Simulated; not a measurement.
# Lu2Fe4O8, a composed functional: a self-consistent calculation at fixed positions

Program: an electronic-structure code (development build), plane waves with its own PAW datasets. The cell is strained, with displaced atoms. It was generated, and needn't be a real material.

## Input

Lengths are in Å, energies in eV and positions fractional. Keys for the starting density, mixing and convergence are left out.

```yaml
crystal:
  lattice:
    - [5.141477, 2.963558, -0.094636]
    - [-1.81443, 3.137809, 0.157846]
    - [1.404637, 1.255746, 8.706712]
  atoms:
    - { symbol: Lu, position: [0.993109, 0.033851, 0.007241] }
    - { symbol: Lu, position: [0.454138, 0.526181, 0.000183] }
    - { symbol: Fe, position: [0.292689, 0.510204, 0.640781] }
    - { symbol: Fe, position: [0.79899, 0.993327, 0.669424] }
    - { symbol: Fe, position: [0.2379, 0.026659, 0.341077] }
    - { symbol: Fe, position: [0.716746, 0.465058, 0.359569] }
    - { symbol: O, position: [0.374114, 0.491256, 0.400266] }
    - { symbol: O, position: [0.85453, 0.022716, 0.382992] }
    - { symbol: O, position: [0.135022, 0.960839, 0.590538] }
    - { symbol: O, position: [0.620549, 0.502014, 0.611663] }
    - { symbol: O, position: [0.164176, 0.506838, 0.888214] }
    - { symbol: O, position: [0.672581, 0.040381, 0.88152] }
    - { symbol: O, position: [0.282379, 0.050963, 0.118596] }
    - { symbol: O, position: [0.780967, 0.560976, 0.131212] }
kpoints:
  mp_grid: { grid: [3, 5, 2], shift: [0.5, 0.5, 0.5] }
magnetization:
  spin_polarized: false
scf:
  occupations: { method: fermi_dirac }
  lower_state_search: "off"
hamiltonian:
  pseudopotentials: { kind: paw }
  xc: { exchange: r2scan, correlation: pbe }
basis:
  ecutwfc: 500
```

## Result

- Free energy: -51973.4017 eV per cell, -3712.3858 eV per atom (its zero depends on the PAW datasets)
- Energy extrapolated to zero smearing: -51973.2748 eV per cell
- Valence electrons: 162
- k-points at the start of the run: 15
- Spin: not polarised

Electrons near each atom are the smooth valence density's integral over a sphere (radii in Å: Lu 1.40, Fe 1.40, O 0.95). The spheres may overlap, only waves up to 11 Å⁻¹ are summed, and the values aren't ionic charges.

| Atom | Electrons |
|---|---|
| Lu 1 | 23.05 |
| Lu 2 | 23.00 |
| Fe 3 | 15.63 |
| Fe 4 | 15.44 |
| Fe 5 | 15.48 |
| Fe 6 | 15.86 |
| O 7 | 5.63 |
| O 8 | 5.62 |
| O 9 | 5.63 |
| O 10 | 5.60 |
| O 11 | 5.78 |
| O 12 | 5.73 |
| O 13 | 5.83 |
| O 14 | 5.70 |

Long-wave Fourier components of the smooth valence density, as its integral over the cell times exp(-iG·r), in electrons:

| h k l | d, Å | Re | Im |
|---|---|---|---|
| 0 0 1 | 8.710 | 10.8 | -1.51 |
| 1 0 0 | 5.824 | -1.14 | -5.39 |
| 1 0 1 | 5.339 | 1.41 | -3.34 |
| 1 0 -1 | 4.462 | 4.86 | -4.43 |
| 0 0 2 | 4.355 | 29.6 | -0.87 |
| 1 0 2 | 3.862 | -3.52 | -11.6 |
| 0 1 0 | 3.614 | -0.25 | -4.79 |
| 0 1 1 | 3.447 | -2.57 | -1.08 |
| 0 1 -1 | 3.239 | 7.98 | 1.44 |
| 1 0 -2 | 3.205 | 2.39 | -5.47 |
| 1 -1 0 | 3.097 | 48.6 | 9.49 |
| 1 1 0 | 3.045 | 49.8 | 0.82 |
| 1 1 1 | 3.045 | -27.8 | 3.48 |
| 1 -1 1 | 2.944 | -22.5 | 9.37 |

This state isn't known to be the ground state.
